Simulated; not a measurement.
# SnTiNi2, revPBE: a self-consistent calculation at fixed positions

Program: an electronic-structure code (development build), plane waves with its own PAW datasets. The cell is a known structure type with other elements put in, at an estimated volume. It was generated, and needn't be a real material.

## Input

Lengths are in Å, energies in eV and positions fractional. Keys for the starting density, mixing and convergence are left out.

```yaml
crystal:
  lattice:
    - [0.0, 3.046698, 3.046698]
    - [3.046698, 0.0, 3.046698]
    - [3.046698, 3.046698, 0.0]
  atoms:
    - { symbol: Sn, position: [0.0, 0.0, 0.0] }
    - { symbol: Ti, position: [0.5, 0.5, 0.5] }
    - { symbol: Ni, position: [0.25, 0.25, 0.25] }
    - { symbol: Ni, position: [0.75, 0.75, 0.75] }
kpoints:
  mp_grid: { grid: [5, 5, 5], shift: [0.0, 0.0, 0.0] }
magnetization:
  spin_polarized: false
scf:
  occupations: { method: tetrahedron }
  lower_state_search: "off"
hamiltonian:
  pseudopotentials: { kind: paw }
  xc: revpbe
basis:
  ecutwfc: 420
```

## Result

- Free energy: -20221.3211 eV per cell, -5055.3303 eV per atom (its zero depends on the PAW datasets)
- Valence electrons: 62
- k-points at the start of the run: 10
- Spin: not polarised

Electrons near each atom are the smooth valence density's integral over a sphere (radii in Å: Sn 1.40, Ti 1.40, Ni 1.38). The spheres may overlap, only waves up to 11 Å⁻¹ are summed, and the values aren't ionic charges.

| Atom | Electrons |
|---|---|
| Sn 1 | 12.64 |
| Ti 2 | 11.05 |
| Ni 3 | 17.81 |
| Ni 4 | 17.81 |

Long-wave Fourier components of the smooth valence density, as its integral over the cell times exp(-iG·r), in electrons:

| h k l | d, Å | Re | Im |
|---|---|---|---|
| 0 1 0 | 3.518 | 1.07 | 0.00 |
| 1 0 0 | 3.518 | 1.07 | 0.00 |
| 1 1 1 | 3.518 | 1.07 | 0.00 |
| 0 0 1 | 3.518 | 1.07 | 0.00 |
| 0 1 1 | 3.047 | -11.9 | 0.00 |
| 1 0 1 | 3.047 | -11.9 | 0.00 |
| 1 1 0 | 3.047 | -11.9 | 0.00 |
| 1 1 2 | 2.154 | 33.2 | 0.00 |
| 1 -1 0 | 2.154 | 33.2 | 0.00 |
| 0 1 -1 | 2.154 | 33.2 | 0.00 |
| 1 0 -1 | 2.154 | 33.2 | 0.00 |
| 1 2 1 | 2.154 | 33.2 | 0.00 |
| 2 1 1 | 2.154 | 33.2 | 0.00 |
| 1 2 2 | 1.837 | 0.35 | 0.00 |

This state isn't known to be the ground state.
